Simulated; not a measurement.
# PbGeS4Li2, a composed functional: a self-consistent calculation at fixed positions

Program: an electronic-structure code (development build), plane waves with its own PAW datasets. The cell matches entry 4002652 of the Crystallography Open Database, at 1.010 times its volume per atom.

## Input

Lengths are in Å, energies in eV and positions fractional. Keys for the starting density, mixing and convergence are left out.

```yaml
crystal:
  lattice:
    - [-3.271683, 3.271683, 3.892623]
    - [3.271683, -3.271683, 3.892623]
    - [3.271683, 3.271683, -3.892623]
  atoms:
    - { symbol: Pb, position: [0.0, 0.0, 0.0] }
    - { symbol: Ge, position: [0.5, 0.5, 0.0] }
    - { symbol: S, position: [0.4654, 0.4654, 0.606] }
    - { symbol: S, position: [0.5346, 0.1406, 0.0] }
    - { symbol: S, position: [0.8594, 0.8594, 0.394] }
    - { symbol: S, position: [0.1406, 0.5346, 0.0] }
    - { symbol: Li, position: [0.75, 0.25, 0.5] }
    - { symbol: Li, position: [0.25, 0.75, 0.5] }
kpoints:
  mp_grid: { grid: [4, 4, 4], shift: [0.5, 0.5, 0.5] }
magnetization:
  spin_polarized: false
scf:
  occupations: { method: fermi_dirac, width: 0.0692 }
  lower_state_search: "off"
hamiltonian:
  pseudopotentials: { kind: paw }
  xc: { exchange: slater, correlation: lyp }
basis:
  ecutwfc: 420
```

## Result

- Free energy: -19490.2247 eV per cell, -2436.2781 eV per atom (its zero depends on the PAW datasets)
- Energy extrapolated to zero smearing: -19490.2247 eV per cell
- Valence electrons: 58
- k-points at the start of the run: 11
- Spin: not polarised

Electrons near each atom are the smooth valence density's integral over a sphere (radii in Å: Pb 1.40, Ge 1.40, S 1.32, Li 1.40). The spheres may overlap, only waves up to 11 Å⁻¹ are summed, and the values aren't ionic charges.

| Atom | Electrons |
|---|---|
| Pb 1 | 11.78 |
| Ge 2 | 13.43 |
| S 3 | 5.29 |
| S 4 | 5.29 |
| S 5 | 5.29 |
| S 6 | 5.29 |
| Li 7 | 2.84 |
| Li 8 | 2.84 |

Long-wave Fourier components of the smooth valence density, as its integral over the cell times exp(-iG·r), in electrons:

| h k l | d, Å | Re | Im |
|---|---|---|---|
| 1 0 -1 | 5.009 | -4.21 | 0.00 |
| 0 1 0 | 5.009 | -4.21 | 0.00 |
| 0 1 -1 | 5.009 | -4.21 | 0.00 |
| 1 0 0 | 5.009 | -4.21 | 0.00 |
| 0 0 1 | 4.627 | 19.1 | 0.00 |
| 1 -1 0 | 4.627 | 19.1 | 0.00 |
| 1 1 -1 | 3.893 | 9.11 | 0.00 |
| 1 -1 1 | 3.272 | 12.5 | 0.00 |
| 1 -1 -1 | 3.272 | 12.5 | 0.00 |
| 0 2 -1 | 2.979 | 20.1 | -8.27 |
| 1 1 0 | 2.979 | 20.1 | 8.27 |
| 1 1 -2 | 2.979 | 20.1 | 8.27 |
| 2 0 -1 | 2.979 | 20.1 | -8.27 |
| 0 1 1 | 2.739 | -1.16 | -4.48 |

This state isn't known to be the ground state.
